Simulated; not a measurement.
# Bi2Ba2S8B2, PBE: a self-consistent calculation at fixed positions

Program: an electronic-structure code (development build), plane waves with its own PAW datasets. The cell is disordered. It was generated, and needn't be a real material.

## Input

Lengths are in Å, energies in eV and positions fractional. Keys for the starting density, mixing and convergence are left out.

```yaml
crystal:
  lattice:
    - [6.497872, 0.222596, 0.740148]
    - [-1.180801, 6.535057, -0.687798]
    - [0.778142, -0.741401, 8.625564]
  atoms:
    - { symbol: Bi, position: [0.056775, 0.0096, 0.69647] }
    - { symbol: Bi, position: [0.367598, 0.680354, 0.049183] }
    - { symbol: Ba, position: [0.900282, 0.400628, 0.234822] }
    - { symbol: Ba, position: [0.556995, 0.704058, 0.634764] }
    - { symbol: S, position: [0.946271, 0.684215, 0.88612] }
    - { symbol: S, position: [0.756271, 0.845121, 0.168792] }
    - { symbol: S, position: [0.45511, 0.091022, 0.212327] }
    - { symbol: S, position: [0.547508, 0.29438, 0.975074] }
    - { symbol: S, position: [0.569118, 0.146195, 0.501091] }
    - { symbol: S, position: [0.193217, 0.044419, 0.001526] }
    - { symbol: S, position: [0.210544, 0.268075, 0.45591] }
    - { symbol: S, position: [0.273127, 0.817829, 0.390304] }
    - { symbol: B, position: [0.015804, 0.558867, 0.593833] }
    - { symbol: B, position: [0.184289, 0.413087, 0.815308] }
kpoints:
  mp_grid: { grid: [3, 3, 2], shift: [0.5, 0.0, 0.5] }
magnetization:
  spin_polarized: false
scf:
  occupations: { method: fermi_dirac }
  lower_state_search: "off"
hamiltonian:
  pseudopotentials: { kind: paw }
  xc: pbe
basis:
  ecutwfc: 420
```

## Result

- Free energy: -44215.1842 eV per cell, -3158.2274 eV per atom (its zero depends on the PAW datasets)
- Energy extrapolated to zero smearing: -44215.0211 eV per cell
- Valence electrons: 104
- k-points at the start of the run: 9
- Spin: not polarised

Electrons near each atom are the smooth valence density's integral over a sphere (radii in Å: Bi 1.40, Ba 1.40, S 1.32, B 1.15). The spheres may overlap, only waves up to 11 Å⁻¹ are summed, and the values aren't ionic charges.

| Atom | Electrons |
|---|---|
| Bi 1 | 12.66 |
| Bi 2 | 12.69 |
| Ba 3 | 7.32 |
| Ba 4 | 7.32 |
| S 5 | 5.08 |
| S 6 | 5.07 |
| S 7 | 5.08 |
| S 8 | 5.03 |
| S 9 | 5.04 |
| S 10 | 5.06 |
| S 11 | 5.08 |
| S 12 | 5.11 |
| B 13 | 2.10 |
| B 14 | 2.12 |

Long-wave Fourier components of the smooth valence density, as the integral over the cell of the density times exp(-iG·r), in electrons:

| h k l | d, Å | Re | Im |
|---|---|---|---|
| 0 0 1 | 8.386 | 6.39 | 0.06 |
| 0 1 0 | 6.493 | 7.64 | 8.51 |
| 1 0 0 | 6.368 | -1.08 | -14.8 |
| 0 1 -1 | 5.639 | -3.00 | 3.29 |
| 1 0 1 | 5.555 | -2.04 | 8.48 |
| 1 -1 0 | 4.843 | 1.24 | -1.19 |
| 1 -1 1 | 4.773 | 0.91 | 20.0 |
| 0 1 1 | 4.744 | -9.69 | 12.8 |
| 1 0 -1 | 4.696 | -7.44 | -13.3 |
| 1 1 0 | 4.298 | 5.74 | -9.01 |
| 0 0 2 | 4.193 | 4.56 | -13.5 |
| 0 1 -2 | 3.845 | -14.0 | 6.58 |
| 1 1 -1 | 3.826 | 6.95 | -6.07 |
| 1 1 1 | 3.825 | 6.53 | 10.2 |

This state isn't known to be the ground state.
